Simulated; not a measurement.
# ScNi2B2, PBE: a self-consistent calculation at fixed positions

Program: an electronic-structure code (development build), plane waves with its own PAW datasets. The cell is a known structure type with other elements put in, then strained and with its atoms displaced. It was generated, and needn't be a real material.

## Input

Lengths are in Å, energies in eV and positions fractional. Keys for the starting density, mixing and convergence are left out.

```yaml
crystal:
  lattice:
    - [0.008622, 3.440072, 0.010602]
    - [3.407914, 0.008622, -0.01452]
    - [1.726808, 1.710809, -4.459555]
  atoms:
    - { symbol: Sc, position: [0.981875, 0.995264, 0.986502] }
    - { symbol: Ni, position: [0.758298, 0.238667, 0.482201] }
    - { symbol: Ni, position: [0.244516, 0.767522, 0.481937] }
    - { symbol: B, position: [0.372224, 0.380379, 0.252958] }
    - { symbol: B, position: [0.599193, 0.591737, 0.761285] }
kpoints:
  mp_grid: { grid: [6, 6, 4], shift: [0.5, 0.5, 0.5] }
magnetization:
  spin_polarized: false
scf:
  occupations: { method: fermi_dirac, width: 0.0112 }
  lower_state_search: "off"
hamiltonian:
  pseudopotentials: { kind: paw }
  xc: pbe
basis:
  ecutwfc: 420
```

## Result

- Free energy: -14129.5225 eV per cell, -2825.9045 eV per atom (its zero depends on the PAW datasets)
- Energy extrapolated to zero smearing: -14129.5221 eV per cell
- Valence electrons: 53
- k-points at the start of the run: 72
- Spin: not polarised

Electrons near each atom are the smooth valence density's integral over a sphere (radii in Å: Sc 1.40, Ni 1.38, B 1.15). The spheres may overlap, only waves up to 11 Å⁻¹ are summed, and the values aren't ionic charges.

| Atom | Electrons |
|---|---|
| Sc 1 | 9.70 |
| Ni 2 | 18.49 |
| Ni 3 | 18.49 |
| B 4 | 3.10 |
| B 5 | 2.88 |

Long-wave Fourier components of the smooth valence density, as its integral over the cell times exp(-iG·r), in electrons:

| h k l | d, Å | Re | Im |
|---|---|---|---|
| 0 0 1 | 4.457 | -22.8 | -2.84 |
| 1 0 0 | 3.216 | 5.58 | 0.55 |
| 1 0 1 | 3.203 | 3.28 | 1.12 |
| 0 1 1 | 3.192 | 2.20 | 0.45 |
| 0 1 0 | 3.174 | 6.81 | -0.07 |
| 1 1 1 | 2.427 | -17.3 | -0.63 |
| 1 -1 0 | 2.415 | -17.0 | 0.17 |
| 1 0 -1 | 2.256 | 4.71 | 0.39 |
| 0 1 2 | 2.249 | 7.75 | 1.35 |
| 1 0 2 | 2.242 | 6.58 | 1.54 |
| 0 1 -1 | 2.230 | 3.45 | 0.13 |
| 0 0 2 | 2.229 | 25.2 | 6.02 |
| 1 1 2 | 2.133 | 25.5 | 5.61 |
| 1 -1 -1 | 2.132 | 26.0 | -2.21 |

This state isn't known to be the ground state.
